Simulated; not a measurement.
# Fe4Y2B4C, PBE: a self-consistent calculation at fixed positions

Program: an electronic-structure code (development build), plane waves with its own PAW datasets. The cell is a crystal's, with a point defect. It was generated, and needn't be a real material.

## Input

Lengths are in Å, energies in eV and positions fractional. Keys for the starting density, mixing and convergence are left out.

```yaml
crystal:
  lattice:
    - [-0.086705, 6.745553, -0.039687]
    - [3.595172, -0.043353, -0.025601]
    - [1.810401, 1.691447, -4.950967]
  atoms:
    - { symbol: Fe, position: [0.371732, 0.243491, 0.498232] }
    - { symbol: Fe, position: [0.880393, 0.249668, 0.496811] }
    - { symbol: Fe, position: [0.115394, 0.744009, 0.506732] }
    - { symbol: Fe, position: [0.619732, 0.753527, 0.499085] }
    - { symbol: "Y", position: [0.997891, 0.008485, 0.999689] }
    - { symbol: "Y", position: [0.499181, 0.995844, 0.001687] }
    - { symbol: B, position: [0.190585, 0.372622, 0.243973] }
    - { symbol: B, position: [0.693596, 0.383272, 0.243241] }
    - { symbol: B, position: [0.314101, 0.613873, 0.757639] }
    - { symbol: B, position: [0.815844, 0.624188, 0.745734] }
    - { symbol: C, position: [0.117178, 0.220762, 0.491119] }
kpoints:
  mp_grid: { grid: [3, 5, 4], shift: [0.0, 0.5, 0.5] }
magnetization:
  spin_polarized: false
scf:
  occupations: { method: gaussian, width: 0.1499 }
  lower_state_search: "off"
hamiltonian:
  pseudopotentials: { kind: paw }
  xc: pbe
total_charge: 1
basis:
  ecutwfc: 420
```

## Result

- Free energy: -26508.1851 eV per cell, -2409.8350 eV per atom (its zero depends on the PAW datasets)
- Energy extrapolated to zero smearing: -26508.1302 eV per cell
- Valence electrons: 101
- k-points at the start of the run: 30
- Spin: not polarised

Electrons near each atom are the smooth valence density's integral over a sphere (radii in Å: Fe 1.40, Y 1.40, B 1.15, C 1.06). The spheres may overlap, only waves up to 11 Å⁻¹ are summed, and the values aren't ionic charges.

| Atom | Electrons |
|---|---|
| Fe 1 | 16.80 |
| Fe 2 | 17.17 |
| Fe 3 | 17.27 |
| Fe 4 | 16.21 |
| Y 5 | 9.00 |
| Y 6 | 8.95 |
| B 7 | 4.02 |
| B 8 | 2.79 |
| B 9 | 2.78 |
| B 10 | 2.85 |
| C 11 | 5.54 |

Long-wave Fourier components of the smooth valence density, as its integral over the cell times exp(-iG·r), in electrons:

| h k l | d, Å | Re | Im |
|---|---|---|---|
| 1 0 0 | 6.358 | 3.51 | -2.53 |
| 0 0 1 | 4.928 | -42.9 | -0.17 |
| 1 0 1 | 4.733 | -2.77 | 2.69 |
| 0 1 1 | 3.392 | 5.58 | 2.25 |
| 1 0 -1 | 3.386 | -3.09 | 1.64 |
| 0 1 0 | 3.361 | 8.01 | -2.83 |
| 2 0 1 | 3.202 | 4.90 | 2.79 |
| 2 0 0 | 3.179 | 9.79 | -2.04 |
| 1 -1 0 | 3.160 | 2.02 | 2.41 |
| 1 1 1 | 3.109 | 2.10 | 2.34 |
| 1 -1 -1 | 2.889 | -2.29 | -0.89 |
| 1 1 0 | 2.813 | -2.74 | -2.38 |
| 1 0 2 | 2.609 | 1.59 | -1.90 |
| 2 -1 0 | 2.490 | -26.3 | -1.18 |

This state isn't known to be the ground state.
